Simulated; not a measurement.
# Ag2Cd4Ga2S8, PBE: a self-consistent calculation at fixed positions

Program: an electronic-structure code (development build), plane waves with its own PAW datasets. The cell is strained, with displaced atoms. It was generated, and needn't be a real material.

## Input

Lengths are in Å, energies in eV and positions fractional. Keys for the starting density, mixing and convergence are left out.

```yaml
crystal:
  lattice:
    - [8.11446, 0.059425, 0.12659]
    - [0.050664, 7.046423, -0.033094]
    - [0.102669, -0.031482, 6.903019]
  atoms:
    - { symbol: Ag, position: [0.004961, 0.347239, 0.523797] }
    - { symbol: Ag, position: [0.497748, 0.665654, 0.9974] }
    - { symbol: Cd, position: [0.244074, 0.831176, 0.516991] }
    - { symbol: Cd, position: [0.248529, 0.172526, 0.014703] }
    - { symbol: Cd, position: [0.74234, 0.815778, 0.510328] }
    - { symbol: Cd, position: [0.765376, 0.178236, 0.007694] }
    - { symbol: Ga, position: [0.489027, 0.328132, 0.509732] }
    - { symbol: Ga, position: [0.004358, 0.667174, 0.022715] }
    - { symbol: S, position: [0.268019, 0.186899, 0.398848] }
    - { symbol: S, position: [0.233825, 0.827644, 0.893232] }
    - { symbol: S, position: [0.736254, 0.176573, 0.386347] }
    - { symbol: S, position: [0.764375, 0.823096, 0.905372] }
    - { symbol: S, position: [0.994711, 0.674255, 0.351238] }
    - { symbol: S, position: [0.515763, 0.323704, 0.856237] }
    - { symbol: S, position: [0.484224, 0.637526, 0.39054] }
    - { symbol: S, position: [0.009104, 0.361506, 0.878517] }
kpoints:
  mp_grid: { grid: [3, 3, 3], shift: [0.0, 0.0, 0.0] }
magnetization:
  spin_polarized: false
scf:
  occupations: { method: fermi_dirac }
  lower_state_search: "off"
hamiltonian:
  pseudopotentials: { kind: paw }
  xc: pbe
basis:
  ecutwfc: 420
```

## Result

- Free energy: -62990.3398 eV per cell, -3936.8962 eV per atom (its zero depends on the PAW datasets)
- Energy extrapolated to zero smearing: -62990.3379 eV per cell
- Valence electrons: 192
- k-points at the start of the run: 14
- Spin: not polarised

Electrons near each atom are the smooth valence density's integral over a sphere (radii in Å: Ag 1.40, Cd 1.40, Ga 1.40, S 1.32). The spheres may overlap, only waves up to 11 Å⁻¹ are summed, and the values aren't ionic charges.

| Atom | Electrons |
|---|---|
| Ag 1 | 18.05 |
| Ag 2 | 18.02 |
| Cd 3 | 18.68 |
| Cd 4 | 18.66 |
| Cd 5 | 18.64 |
| Cd 6 | 18.72 |
| Ga 7 | 12.16 |
| Ga 8 | 12.14 |
| S 9 | 5.38 |
| S 10 | 5.35 |
| S 11 | 5.28 |
| S 12 | 5.31 |
| S 13 | 5.39 |
| S 14 | 5.33 |
| S 15 | 5.33 |
| S 16 | 5.39 |

Long-wave Fourier components of the smooth valence density, as the integral over the cell of the density times exp(-iG·r), in electrons:

| h k l | d, Å | Re | Im |
|---|---|---|---|
| 1 0 0 | 8.111 | 1.74 | -2.12 |
| 0 1 0 | 7.046 | 0.09 | 0.41 |
| 0 0 1 | 6.900 | 0.29 | 2.34 |
| 1 1 0 | 5.358 | -1.55 | -7.88 |
| 1 0 1 | 5.337 | -5.48 | 1.17 |
| 1 -1 0 | 5.281 | 0.26 | 6.35 |
| 1 0 -1 | 5.178 | -6.00 | 1.73 |
| 0 1 -1 | 4.954 | 1.45 | -10.4 |
| 0 1 1 | 4.906 | 1.65 | -12.0 |
| 1 1 1 | 4.259 | 12.0 | -1.07 |
| 1 -1 1 | 4.250 | 1.18 | 0.99 |
| 1 1 -1 | 4.206 | 4.71 | -2.77 |
| 1 -1 -1 | 4.140 | 5.93 | 3.64 |
| 2 0 0 | 4.056 | -12.1 | 0.34 |

This state isn't known to be the ground state.
